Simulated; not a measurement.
# CuCrS2, r2SCAN +U with spin-orbit coupling: a self-consistent calculation at fixed positions

Program: an electronic-structure code (development build), plane waves with its own PAW datasets. The cell is strained, with displaced atoms. It was generated, and needn't be a real material.

## Input

Lengths are in Å, energies in eV and positions fractional. Keys for the starting density, mixing and convergence are left out.

```yaml
crystal:
  lattice:
    - [3.464606, -0.014522, 0.051473]
    - [-1.74488, 3.075437, -0.002264]
    - [0.100535, -1.996924, 5.830057]
  atoms:
    - { symbol: Cu, position: [0.170112, 0.272813, 0.445892], spin: 1, spin_axis: [0.01631, -0.324, 0.94592] }
    - { symbol: Cr, position: [0.972246, 0.994636, 0.990748], spin: -3, spin_axis: [0.01631, -0.324, 0.94592] }
    - { symbol: S, position: [0.278278, 0.520126, 0.76234] }
    - { symbol: S, position: [0.788573, 0.448191, 0.234716] }
kpoints:
  mp_grid: { grid: [6, 6, 3], shift: [0.5, 0.5, 0.5] }
magnetization:
  noncollinear: true
  spin_orbit: true
scf:
  occupations: { method: gaussian, width: 0.0145 }
hamiltonian:
  pseudopotentials: { kind: paw_fr }
  xc: r2scan
  hubbard:
    projectors: all-electron-ortho-atomic
    sites:
      - { species: Cr, l: d, u_eff: 1.49 }
      - { species: Cu, l: d, u_eff: 4.69 }
basis:
  ecutwfc: 500
```

## Result

- Free energy: -11822.7857 eV per cell, -2955.6964 eV per atom (its zero depends on the PAW datasets)
- Energy extrapolated to zero smearing: -11822.7857 eV per cell
- Valence electrons: 45
- k-points at the start of the run: 108
- Spin: spinor wavefunctions
- Total spin moment of the cell: about (-0.1, 1.0, -2.8) μB

Electrons near each atom are the smooth valence density's integral over a sphere (radii in Å: Cu 1.40, Cr 1.40, S 1.32). The spheres may overlap, only waves up to 11 Å⁻¹ are summed, and the values aren't ionic charges. The spin moments are the program's own, under a smooth weight round each atom that overlaps its neighbours', so an atom can show some of a neighbour's spin and they needn't add up to the total.

| Atom | Electrons | Spin moment (x, y, z), μB |
|---|---|---|
| Cu 1 | 19.32 | 0.00, -0.01, 0.02 |
| Cr 2 | 13.42 | -0.05, 0.91, -2.65 |
| S 3 | 5.98 | 0.00, -0.02, 0.05 |
| S 4 | 5.64 | 0.00, 0.01, -0.03 |

Eigenvalues of the Hubbard occupation matrices (spin and orbital together):

- Cu 1 3d: 0.96 0.97 0.97 0.97 0.98 0.98 0.99 0.99 0.99 0.99
- Cr 2 3d: 0.07 0.08 0.10 0.23 0.29 0.49 0.50 0.98 0.98 0.98

Long-wave Fourier components of the smooth valence density, as the integral over the cell of the density times exp(-iG·r), in electrons:

| h k l | d, Å | Re | Im |
|---|---|---|---|
| 0 0 1 | 5.843 | -3.43 | -5.07 |
| 0 1 -1 | 3.014 | 16.9 | 12.8 |
| 1 0 0 | 2.979 | 16.3 | -11.2 |
| 1 -1 0 | 2.974 | 19.5 | 10.5 |
| 0 0 2 | 2.922 | 15.4 | 10.0 |
| 0 1 0 | 2.910 | 2.20 | -14.5 |
| 1 -1 1 | 2.878 | -3.66 | -8.64 |
| 1 0 -1 | 2.813 | 2.03 | 16.1 |
| 1 0 1 | 2.519 | 1.66 | 10.1 |
| 0 1 -2 | 2.494 | 1.98 | -9.44 |
| 1 -1 -1 | 2.469 | -1.48 | -4.35 |
| 0 1 1 | 2.327 | 4.26 | 13.1 |
| 1 -1 2 | 2.313 | 10.7 | 14.2 |
| 1 0 -2 | 2.244 | 4.69 | -11.6 |

This state isn't known to be the ground state.
